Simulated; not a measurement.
# Al3Y3Sn2Ni, a composed functional: a self-consistent calculation at fixed positions

Program: an electronic-structure code (development build), plane waves with its own PAW datasets. The cell is a known structure type with other elements put in, then strained and with its atoms displaced. It was generated, and needn't be a real material.

## Input

Lengths are in Å, energies in eV and positions fractional. Keys for the starting density, mixing and convergence are left out.

```yaml
crystal:
  lattice:
    - [3.612821, 6.244027, 0.16594]
    - [-3.63393, 6.256215, 0.122825]
    - [0.025792, 0.099734, 4.225911]
  atoms:
    - { symbol: Al, position: [0.206979, 0.820512, 0.526358] }
    - { symbol: Al, position: [0.772865, 0.039886, 0.438199] }
    - { symbol: Al, position: [0.060906, 0.217029, 0.499291] }
    - { symbol: "Y", position: [0.635577, 0.386677, 0.046877] }
    - { symbol: "Y", position: [0.428785, 0.029617, 0.987273] }
    - { symbol: "Y", position: [0.987502, 0.597085, 0.985148] }
    - { symbol: Sn, position: [0.290055, 0.355472, 0.508807] }
    - { symbol: Sn, position: [0.679846, 0.646066, 0.554636] }
    - { symbol: Ni, position: [0.978806, 0.004353, 0.013713] }
kpoints:
  mp_grid: { grid: [3, 3, 4], shift: [0.5, 0.0, 0.5] }
magnetization:
  spin_polarized: false
scf:
  occupations: { method: fermi_dirac }
  lower_state_search: "off"
hamiltonian:
  pseudopotentials: { kind: paw }
  xc: { exchange: rpw86, correlation: lda }
basis:
  ecutwfc: 420
```

## Result

- Free energy: -31636.2706 eV per cell, -3515.1412 eV per atom (its zero depends on the PAW datasets)
- Energy extrapolated to zero smearing: -31636.1909 eV per cell
- Valence electrons: 88
- k-points at the start of the run: 18
- Spin: not polarised

Electrons near each atom are the smooth valence density's integral over a sphere (radii in Å: Al 1.40, Y 1.40, Sn 1.40, Ni 1.38). The spheres may overlap, only waves up to 11 Å⁻¹ are summed, and the values aren't ionic charges.

| Atom | Electrons |
|---|---|
| Al 1 | 2.11 |
| Al 2 | 2.27 |
| Al 3 | 2.37 |
| Y 4 | 9.05 |
| Y 5 | 8.98 |
| Y 6 | 9.06 |
| Sn 7 | 12.75 |
| Sn 8 | 12.61 |
| Ni 9 | 17.78 |

Long-wave Fourier components of the smooth valence density, as its integral over the cell times exp(-iG·r), in electrons:

| h k l | d, Å | Re | Im |
|---|---|---|---|
| 0 1 0 | 6.278 | 0.04 | -3.48 |
| 1 0 0 | 6.258 | 6.30 | 4.30 |
| 1 1 0 | 6.245 | -1.27 | 1.07 |
| 0 0 1 | 4.222 | 12.7 | 1.58 |
| 1 -1 0 | 3.623 | 22.4 | -8.97 |
| 1 2 0 | 3.616 | 24.9 | -5.40 |
| 2 1 0 | 3.604 | 27.0 | 18.0 |
| 1 1 1 | 3.576 | 20.3 | -2.85 |
| 1 0 1 | 3.556 | 16.0 | 4.38 |
| 0 1 1 | 3.525 | 16.9 | -3.66 |
| 0 1 -1 | 3.483 | 24.5 | 1.18 |
| 1 0 -1 | 3.446 | 16.1 | 7.06 |
| 1 1 -1 | 3.424 | 15.2 | 8.65 |
| 0 2 0 | 3.139 | 17.1 | -2.60 |

This state isn't known to be the ground state.
